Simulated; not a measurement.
# Li7Ge4Zr2, PBE: a self-consistent calculation at fixed positions

Program: an electronic-structure code (development build), plane waves with its own PAW datasets. The cell is a crystal's, with a point defect. It was generated, and needn't be a real material.

## Input

Lengths are in Å, energies in eV and positions fractional. Keys for the starting density, mixing and convergence are left out.

```yaml
crystal:
  lattice:
    - [4.548536, 2.881186, -5.781249]
    - [-2.267778, 3.991763, -0.143367]
    - [2.607724, 1.314339, 5.984223]
  atoms:
    - { symbol: Li, position: [0.220245, 0.01385, 0.573911] }
    - { symbol: Li, position: [0.698181, 0.482132, 0.052395] }
    - { symbol: Li, position: [0.290578, 0.471562, 0.93435] }
    - { symbol: Li, position: [0.78059, 0.990304, 0.427642] }
    - { symbol: Li, position: [0.091436, 0.967151, 0.878442] }
    - { symbol: Li, position: [0.575687, 0.493204, 0.348315] }
    - { symbol: Li, position: [0.440897, 0.531024, 0.661165] }
    - { symbol: Ge, position: [0.366863, 0.00982, 0.260015] }
    - { symbol: Ge, position: [0.85066, 0.470646, 0.755598] }
    - { symbol: Ge, position: [0.151596, 0.524811, 0.270638] }
    - { symbol: Ge, position: [0.609341, 0.987749, 0.696637] }
    - { symbol: Zr, position: [0.989723, 0.455714, 0.499115] }
    - { symbol: Zr, position: [0.498085, 0.01736, 0.997028] }
kpoints:
  mp_grid: { grid: [3, 4, 3], shift: [0.0, 0.0, 0.0] }
magnetization:
  spin_polarized: false
scf:
  occupations: { method: fermi_dirac }
  lower_state_search: "off"
hamiltonian:
  pseudopotentials: { kind: paw }
  xc: pbe
basis:
  ecutwfc: 420
```

## Result

- Free energy: -26976.4194 eV per cell, -2075.1092 eV per atom (its zero depends on the PAW datasets)
- Energy extrapolated to zero smearing: -26976.2770 eV per cell
- Valence electrons: 101
- k-points at the start of the run: 19
- Spin: not polarised

Electrons near each atom are the smooth valence density's integral over a sphere (radii in Å: Li 1.40, Ge 1.40, Zr 1.40). The spheres may overlap, only waves up to 11 Å⁻¹ are summed, and the values aren't ionic charges.

| Atom | Electrons |
|---|---|
| Li 1 | 2.91 |
| Li 2 | 2.88 |
| Li 3 | 2.92 |
| Li 4 | 2.88 |
| Li 5 | 2.67 |
| Li 6 | 2.85 |
| Li 7 | 2.90 |
| Ge 8 | 13.06 |
| Ge 9 | 12.98 |
| Ge 10 | 12.93 |
| Ge 11 | 12.96 |
| Zr 12 | 10.34 |
| Zr 13 | 10.35 |

Long-wave Fourier components of the smooth valence density, as its integral over the cell times exp(-iG·r), in electrons:

| h k l | d, Å | Re | Im |
|---|---|---|---|
| 1 0 0 | 7.364 | -6.72 | -2.24 |
| 0 0 1 | 6.209 | -6.94 | 1.67 |
| 1 0 -1 | 5.902 | 15.5 | -2.77 |
| 0 1 0 | 4.584 | -1.72 | -3.37 |
| 1 0 1 | 4.080 | -38.9 | -1.51 |
| 1 1 0 | 3.964 | -34.1 | -4.47 |
| 2 0 -1 | 3.825 | 0.36 | -1.76 |
| 1 -1 0 | 3.823 | -37.6 | -1.57 |
| 0 1 -1 | 3.745 | 5.71 | -0.47 |
| 1 1 -1 | 3.736 | -2.59 | -0.70 |
| 2 0 0 | 3.682 | 5.04 | -0.96 |
| 0 1 1 | 3.632 | 8.81 | 1.05 |
| 1 -1 -1 | 3.515 | 3.75 | -6.80 |
| 1 0 -2 | 3.318 | -3.19 | -4.62 |

This state isn't known to be the ground state.
